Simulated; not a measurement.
# GaHf7O16, PBE +U: a self-consistent calculation at fixed positions

Program: an electronic-structure code (development build), plane waves with its own PAW datasets. The cell is a crystal's, with a point defect. It was generated, and needn't be a real material.

## Input

Lengths are in Å, energies in eV and positions fractional. Keys for the starting density, mixing and convergence are left out.

```yaml
crystal:
  lattice:
    - [0.0, 5.07386654, 5.07386654]
    - [5.07386654, 0.0, 5.07386654]
    - [5.07386654, 5.07386654, 0.0]
  atoms:
    - { symbol: Ga, position: [0.019422768, 0.993525744, 0.993525744] }
    - { symbol: Hf, position: [0.0, 0.0, 0.5] }
    - { symbol: Hf, position: [0.0, 0.5, 0.0] }
    - { symbol: Hf, position: [0.0, 0.5, 0.5] }
    - { symbol: Hf, position: [0.494155543, 0.993216521, 0.993216521] }
    - { symbol: Hf, position: [0.494155543, 0.993216521, 0.519411415] }
    - { symbol: Hf, position: [0.494155543, 0.519411415, 0.993216521] }
    - { symbol: Hf, position: [0.5, 0.5, 0.5] }
    - { symbol: O, position: [0.129480942, 0.129480942, 0.129480942] }
    - { symbol: O, position: [0.129480942, 0.129480942, 0.611557174] }
    - { symbol: O, position: [0.129480942, 0.611557174, 0.129480942] }
    - { symbol: O, position: [0.125, 0.625, 0.625] }
    - { symbol: O, position: [0.611557174, 0.129480942, 0.129480942], spin: 1.0 }
    - { symbol: O, position: [0.625, 0.125, 0.625] }
    - { symbol: O, position: [0.625, 0.625, 0.125] }
    - { symbol: O, position: [0.625, 0.625, 0.625] }
    - { symbol: O, position: [0.375, 0.375, 0.375] }
    - { symbol: O, position: [0.375, 0.375, 0.875] }
    - { symbol: O, position: [0.375, 0.875, 0.375] }
    - { symbol: O, position: [0.388442826, 0.870519058, 0.870519058] }
    - { symbol: O, position: [0.875, 0.375, 0.375] }
    - { symbol: O, position: [0.870519058, 0.388442826, 0.870519058] }
    - { symbol: O, position: [0.870519058, 0.870519058, 0.388442826] }
    - { symbol: O, position: [0.870519058, 0.870519058, 0.870519058] }
kpoints:
  mp_grid: { grid: [3, 3, 3], shift: [0.0, 0.0, 0.0] }
magnetization:
  spin_polarized: true
scf:
  occupations: { method: fermi_dirac, width: 0.0182 }
hamiltonian:
  pseudopotentials: { kind: paw }
  xc: pbe
  hubbard:
    projectors: all-electron-ortho-atomic
    sites: [{ species: O, l: p, u_eff: 7.17 }]
basis:
  ecutwfc: 420
```

## Result

- Free energy: -122898.3515 eV per cell, -5120.7646 eV per atom (its zero depends on the PAW datasets)
- Energy extrapolated to zero smearing: -122898.3515 eV per cell
- Valence electrons: 291
- k-points at the start of the run: 6
- Spin: collinear

Electrons near each atom are the smooth valence density's integral over a sphere (radii in Å: Ga 1.40, Hf 1.40, O 0.95). The spheres may overlap, only waves up to 11 Å⁻¹ are summed, and the values aren't ionic charges. The spin moments are the program's own, from other spheres that don't overlap.

| Atom | Electrons | Spin moment, μB |
|---|---|---|
| Ga 1 | 11.61 | -0.01 |
| Hf 2 | 24.01 | 0.00 |
| Hf 3 | 24.01 | 0.00 |
| Hf 4 | 24.01 | 0.00 |
| Hf 5 | 24.06 | 0.00 |
| Hf 6 | 24.06 | 0.00 |
| Hf 7 | 24.06 | 0.00 |
| Hf 8 | 23.95 | 0.00 |
| O 9 | 5.89 | -0.01 |
| O 10 | 5.89 | -0.01 |
| O 11 | 5.89 | -0.01 |
| O 12 | 5.92 | 0.01 |
| O 13 | 5.58 | 0.79 |
| O 14 | 5.94 | 0.00 |
| O 15 | 5.94 | 0.00 |
| O 16 | 5.94 | 0.00 |
| O 17 | 5.90 | 0.02 |
| O 18 | 5.90 | 0.02 |
| O 19 | 5.90 | 0.02 |
| O 20 | 5.99 | 0.00 |
| O 21 | 5.92 | 0.00 |
| O 22 | 5.85 | 0.05 |
| O 23 | 5.85 | 0.05 |
| O 24 | 5.85 | 0.05 |

Long-wave Fourier components of the smooth valence density, as its integral over the cell times exp(-iG·r), in electrons:

| h k l | d, Å | Re | Im |
|---|---|---|---|
| 0 0 1 | 5.859 | -12.7 | 5.22 |
| 0 1 0 | 5.859 | -12.7 | 5.22 |
| 1 0 0 | 5.859 | -12.6 | -3.94 |
| 1 1 1 | 5.859 | -12.7 | -5.22 |
| 0 1 1 | 5.074 | -13.4 | 6.32 |
| 1 0 1 | 5.074 | -13.4 | -6.32 |
| 1 1 0 | 5.074 | -13.4 | -6.32 |
| 0 1 -1 | 3.588 | -9.08 | 0.00 |
| 1 0 -1 | 3.588 | -9.44 | 1.70 |
| 1 1 2 | 3.588 | -9.08 | 0.00 |
| 1 2 1 | 3.588 | -9.08 | 0.00 |
| 1 -1 0 | 3.588 | -9.44 | 1.70 |
| 2 1 1 | 3.588 | -9.44 | 1.70 |
| 0 1 2 | 3.060 | -9.11 | 0.61 |

This state isn't known to be the ground state.
